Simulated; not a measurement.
# O3SmCr, BLYP: a self-consistent calculation at fixed positions

Program: an electronic-structure code (development build), plane waves with its own PAW datasets. The cell is a known structure type with other elements put in, at an estimated volume. It was generated, and needn't be a real material.

## Input

Lengths are in Å, energies in eV and positions fractional. Keys for the starting density, mixing and convergence are left out.

```yaml
crystal:
  lattice:
    - [3.830667, 0.0, 0.0]
    - [0.0, 3.830667, 0.0]
    - [0.0, 0.0, 3.830667]
  atoms:
    - { symbol: O, position: [0.5, 0.5, 0.0] }
    - { symbol: O, position: [0.0, 0.5, 0.5] }
    - { symbol: O, position: [0.5, 0.0, 0.5] }
    - { symbol: Sm, position: [0.0, 0.0, 0.0] }
    - { symbol: Cr, position: [0.5, 0.5, 0.5] }
kpoints:
  mp_grid: { grid: [5, 5, 5], shift: [0.5, 0.5, 0.5] }
magnetization:
  spin_polarized: false
scf:
  occupations: { method: fermi_dirac }
  lower_state_search: "off"
hamiltonian:
  pseudopotentials: { kind: paw }
  xc: blyp
basis:
  ecutwfc: 420
```

## Result

- Free energy: -13358.8758 eV per cell, -2671.7752 eV per atom (its zero depends on the PAW datasets)
- Energy extrapolated to zero smearing: -13358.5638 eV per cell
- Valence electrons: 48
- k-points at the start of the run: 10
- Spin: not polarised

Electrons near each atom are the smooth valence density's integral over a sphere (radii in Å: O 0.95, Sm 1.40, Cr 1.40). The spheres may overlap, only waves up to 11 Å⁻¹ are summed, and the values aren't ionic charges.

| Atom | Electrons |
|---|---|
| O 1 | 5.75 |
| O 2 | 5.75 |
| O 3 | 5.75 |
| Sm 4 | 13.61 |
| Cr 5 | 14.76 |

Long-wave Fourier components of the smooth valence density, as its integral over the cell times exp(-iG·r), in electrons:

| h k l | d, Å | Re | Im |
|---|---|---|---|
| 0 0 1 | 3.831 | -5.12 | 0.00 |
| 0 1 0 | 3.831 | -5.12 | 0.00 |
| 1 0 0 | 3.831 | -5.12 | 0.00 |
| 0 1 1 | 2.709 | 12.3 | 0.00 |
| 0 1 -1 | 2.709 | 12.3 | 0.00 |
| 1 0 1 | 2.709 | 12.3 | 0.00 |
| 1 0 -1 | 2.709 | 12.3 | 0.00 |
| 1 1 0 | 2.709 | 12.3 | 0.00 |
| 1 -1 0 | 2.709 | 12.3 | 0.00 |
| 1 1 1 | 2.212 | 9.13 | 0.00 |
| 1 1 -1 | 2.212 | 9.13 | 0.00 |
| 1 -1 1 | 2.212 | 9.13 | 0.00 |
| 1 -1 -1 | 2.212 | 9.13 | 0.00 |
| 0 0 2 | 1.915 | 19.5 | 0.00 |

This state isn't known to be the ground state.
